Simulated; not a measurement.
# CsCl, r2SCAN: a self-consistent calculation at fixed positions

Program: an electronic-structure code (development build), plane waves with its own PAW datasets. The cell is a known structure type with other elements put in, at an estimated volume. It was generated, and needn't be a real material.

## Input

Lengths are in Å, energies in eV and positions fractional. Keys for the starting density, mixing and convergence are left out.

```yaml
crystal:
  lattice:
    - [0.0, 3.319482, 3.319482]
    - [3.319482, 0.0, 3.319482]
    - [3.319482, 3.319482, 0.0]
  atoms:
    - { symbol: Cs, position: [0.0, 0.0, 0.0] }
    - { symbol: Cl, position: [0.5, 0.5, 0.5] }
kpoints:
  mp_grid: { grid: [5, 5, 5], shift: [0.0, 0.0, 0.0] }
magnetization:
  spin_polarized: false
scf:
  occupations: { method: fermi_dirac }
  lower_state_search: "off"
hamiltonian:
  pseudopotentials: { kind: paw }
  xc: r2scan
basis:
  ecutwfc: 500
```

## Result

- Free energy: -6773.8113 eV per cell, -3386.9056 eV per atom (its zero depends on the PAW datasets)
- Energy extrapolated to zero smearing: -6773.8113 eV per cell
- Valence electrons: 16
- k-points at the start of the run: 10
- Spin: not polarised

Electrons near each atom are the smooth valence density's integral over a sphere (radii in Å: Cs 1.40, Cl 1.28). The spheres may overlap, only waves up to 11 Å⁻¹ are summed, and the values aren't ionic charges.

| Atom | Electrons |
|---|---|
| Cs 1 | 6.71 |
| Cl 2 | 6.26 |

Long-wave Fourier components of the smooth valence density, as its integral over the cell times exp(-iG·r), in electrons:

| h k l | d, Å | Re | Im |
|---|---|---|---|
| 0 1 0 | 3.833 | -0.29 | 0.00 |
| 1 0 0 | 3.833 | -0.29 | 0.00 |
| 0 0 1 | 3.833 | -0.29 | 0.00 |
| 1 1 1 | 3.833 | -0.29 | 0.00 |
| 0 1 1 | 3.320 | 7.74 | 0.00 |
| 1 0 1 | 3.320 | 7.74 | 0.00 |
| 1 1 0 | 3.320 | 7.74 | 0.00 |
| 1 -1 0 | 2.347 | 3.67 | 0.00 |
| 0 1 -1 | 2.347 | 3.67 | 0.00 |
| 1 0 -1 | 2.347 | 3.67 | 0.00 |
| 1 1 2 | 2.347 | 3.67 | 0.00 |
| 1 2 1 | 2.347 | 3.67 | 0.00 |
| 2 1 1 | 2.347 | 3.67 | 0.00 |
| 0 2 1 | 2.002 | -0.73 | 0.00 |

This state isn't known to be the ground state.
